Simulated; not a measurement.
# N2Sm4S2Se, r2SCAN: a self-consistent calculation at fixed positions

Program: an electronic-structure code (development build), plane waves with its own PAW datasets. The cell is a crystal's, with a point defect. It was generated, and needn't be a real material.

## Input

Lengths are in Å, energies in eV and positions fractional. Keys for the starting density, mixing and convergence are left out.

```yaml
crystal:
  lattice:
    - [-0.059087, 4.119866, 0.004704]
    - [6.914488, -2.159377, -0.015463]
    - [0.154252, 2.048129, -8.041267]
  atoms:
    - { symbol: "N", position: [0.348295, 0.927403, 0.34788] }
    - { symbol: "N", position: [0.737281, 0.076325, 0.649743] }
    - { symbol: Sm, position: [0.312107, 0.732372, 0.116579] }
    - { symbol: Sm, position: [0.710529, 0.277718, 0.873356] }
    - { symbol: S, position: [0.32255, 0.569066, 0.795743] }
    - { symbol: S, position: [0.642834, 0.442341, 0.225442] }
    - { symbol: Se, position: [0.950392, 0.990288, 0.984846] }
    - { symbol: Sm, position: [0.176268, 0.86537, 0.63993] }
    - { symbol: Sm, position: [0.871805, 0.154858, 0.362462] }
kpoints:
  mp_grid: { grid: [5, 3, 3], shift: [0.0, 0.5, 0.0] }
magnetization:
  spin_polarized: false
scf:
  occupations: { method: fermi_dirac, width: 0.0216 }
hamiltonian:
  pseudopotentials: { kind: paw }
  xc: r2scan
basis:
  ecutwfc: 500
```

## Result

- Free energy: -41087.5267 eV per cell, -4565.2807 eV per atom (its zero depends on the PAW datasets)
- Energy extrapolated to zero smearing: -41087.5114 eV per cell
- Valence electrons: 102
- k-points at the start of the run: 23
- Spin: not polarised

Electrons near each atom are the smooth valence density's integral over a sphere (radii in Å: N 1.02, Sm 1.40, S 1.32, Se 1.40). The spheres may overlap, only waves up to 11 Å⁻¹ are summed, and the values aren't ionic charges.

| Atom | Electrons |
|---|---|
| N 1 | 4.74 |
| N 2 | 4.75 |
| Sm 3 | 13.68 |
| Sm 4 | 13.67 |
| S 5 | 5.38 |
| S 6 | 5.31 |
| Se 7 | 15.24 |
| Sm 8 | 13.65 |
| Sm 9 | 13.65 |

Long-wave Fourier components of the smooth valence density, as its integral over the cell times exp(-iG·r), in electrons:

| h k l | d, Å | Re | Im |
|---|---|---|---|
| 0 0 1 | 8.043 | 14.0 | 2.01 |
| 0 1 0 | 6.881 | 26.7 | 0.21 |
| 0 1 1 | 5.293 | -3.46 | 4.56 |
| 0 1 -1 | 5.166 | -7.01 | 0.67 |
| 0 0 2 | 4.022 | -0.07 | 3.49 |
| 1 -1 0 | 3.869 | -17.6 | 6.20 |
| 1 -1 1 | 3.853 | 15.9 | 2.18 |
| 1 0 1 | 3.808 | -0.86 | 6.33 |
| 1 0 0 | 3.800 | 10.5 | 2.83 |
| 0 1 2 | 3.510 | 43.0 | 1.78 |
| 0 2 0 | 3.440 | -2.26 | 2.80 |
| 0 1 -2 | 3.435 | -16.8 | 1.78 |
| 1 -1 -1 | 3.209 | -3.36 | 3.17 |
| 0 2 1 | 3.192 | -8.45 | 3.71 |

This state isn't known to be the ground state.
